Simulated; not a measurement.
# BaIrO3, PBE: a self-consistent calculation at fixed positions

Program: an electronic-structure code (development build), plane waves with its own PAW datasets. The cell matches entry 2002425 of the Crystallography Open Database, at 0.950 times its volume per atom.

## Input

Lengths are in Å, energies in eV and positions fractional. Keys for the starting density, mixing and convergence are left out.

```yaml
crystal:
  lattice:
    - [4.031944, 0.0, 0.0]
    - [0.0, 4.031944, 0.0]
    - [0.0, 0.0, 4.031944]
  atoms:
    - { symbol: Ba, position: [0.5, 0.5, 0.5] }
    - { symbol: Ir, position: [0.0, 0.0, 0.0] }
    - { symbol: O, position: [0.0, 0.5, 0.0] }
    - { symbol: O, position: [0.5, 0.0, 0.0] }
    - { symbol: O, position: [0.0, 0.0, 0.5] }
kpoints:
  mp_grid: { grid: [5, 5, 5], shift: [0.0, 0.0, 0.0] }
magnetization:
  spin_polarized: false
scf:
  occupations: { method: fermi_dirac }
  lower_state_search: "off"
hamiltonian:
  pseudopotentials: { kind: paw }
  xc: pbe
basis:
  ecutwfc: 420
```

## Result

- Free energy: -19587.1933 eV per cell, -3917.4387 eV per atom (its zero depends on the PAW datasets)
- Energy extrapolated to zero smearing: -19587.1270 eV per cell
- Valence electrons: 45
- k-points at the start of the run: 10
- Spin: not polarised

Electrons near each atom are the smooth valence density's integral over a sphere (radii in Å: Ba 1.40, Ir 1.40, O 0.95). The spheres may overlap, only waves up to 11 Å⁻¹ are summed, and the values aren't ionic charges.

| Atom | Electrons |
|---|---|
| Ba 1 | 7.43 |
| Ir 2 | 16.35 |
| O 3 | 5.71 |
| O 4 | 5.71 |
| O 5 | 5.71 |

Long-wave Fourier components of the smooth valence density, as the integral over the cell of the density times exp(-iG·r), in electrons:

| h k l | d, Å | Re | Im |
|---|---|---|---|
| 0 0 1 | 4.032 | 12.0 | 0.00 |
| 0 1 0 | 4.032 | 12.0 | 0.00 |
| 1 0 0 | 4.032 | 12.0 | 0.00 |
| 0 1 1 | 2.851 | 8.04 | 0.00 |
| 0 1 -1 | 2.851 | 8.04 | 0.00 |
| 1 0 1 | 2.851 | 8.04 | 0.00 |
| 1 0 -1 | 2.851 | 8.04 | 0.00 |
| 1 1 0 | 2.851 | 8.04 | 0.00 |
| 1 -1 0 | 2.851 | 8.04 | 0.00 |
| 1 1 1 | 2.328 | -5.41 | 0.00 |
| 1 1 -1 | 2.328 | -5.41 | 0.00 |
| 1 -1 1 | 2.328 | -5.41 | 0.00 |
| 1 -1 -1 | 2.328 | -5.41 | 0.00 |
| 0 0 2 | 2.016 | 15.8 | 0.00 |

This state isn't known to be the ground state.
